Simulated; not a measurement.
# BaF2, r2SCAN with spin-orbit coupling: a self-consistent calculation at fixed positions

Program: an electronic-structure code (development build), plane waves with its own PAW datasets. The cell is a known structure type with other elements put in, at an estimated volume. It was generated, and needn't be a real material.

## Input

Lengths are in Å, energies in eV and positions fractional. Keys for the starting density, mixing and convergence are left out.

```yaml
crystal:
  lattice:
    - [0.0, 2.941179, 2.941179]
    - [2.941179, 0.0, 2.941179]
    - [2.941179, 2.941179, 0.0]
  atoms:
    - { symbol: Ba, position: [0.0, 0.0, 0.0] }
    - { symbol: F, position: [0.25, 0.25, 0.25] }
    - { symbol: F, position: [0.75, 0.75, 0.75] }
kpoints:
  mp_grid: { grid: [5, 5, 5], shift: [0.0, 0.0, 0.0] }
magnetization:
  noncollinear: true
  spin_orbit: true
scf:
  occupations: { method: methfessel_paxton, width: 0.1219 }
hamiltonian:
  pseudopotentials: { kind: paw_fr }
  xc: r2scan
basis:
  ecutwfc: 500
```

## Result

- Free energy: -7576.9012 eV per cell, -2525.6337 eV per atom (its zero depends on the PAW datasets)
- Energy extrapolated to zero smearing: -7576.9012 eV per cell
- Valence electrons: 24
- k-points at the start of the run: 10
- Spin: spinor wavefunctions, with every site's spin moment under 0.01 μB

Electrons near each atom are the smooth valence density's integral over a sphere (radii in Å: Ba 1.40, F 0.96). The spheres may overlap, only waves up to 11 Å⁻¹ are summed, and the values aren't ionic charges.

| Atom | Electrons |
|---|---|
| Ba 1 | 7.47 |
| F 2 | 6.78 |
| F 3 | 6.78 |

Long-wave Fourier components of the smooth valence density, as its integral over the cell times exp(-iG·r), in electrons:

| h k l | d, Å | Re | Im |
|---|---|---|---|
| 1 1 1 | 3.396 | 4.33 | 0.00 |
| 0 1 0 | 3.396 | 4.33 | 0.00 |
| 1 0 0 | 3.396 | 4.33 | 0.00 |
| 0 0 1 | 3.396 | 4.33 | 0.00 |
| 0 1 1 | 2.941 | -7.70 | 0.00 |
| 1 0 1 | 2.941 | -7.70 | 0.00 |
| 1 1 0 | 2.941 | -7.70 | 0.00 |
| 1 1 2 | 2.080 | 9.58 | 0.00 |
| 1 2 1 | 2.080 | 9.58 | 0.00 |
| 1 -1 0 | 2.080 | 9.58 | 0.00 |
| 2 1 1 | 2.080 | 9.58 | 0.00 |
| 0 1 -1 | 2.080 | 9.58 | 0.00 |
| 1 0 -1 | 2.080 | 9.58 | 0.00 |
| 0 1 2 | 1.774 | 0.38 | 0.00 |

This state isn't known to be the ground state.
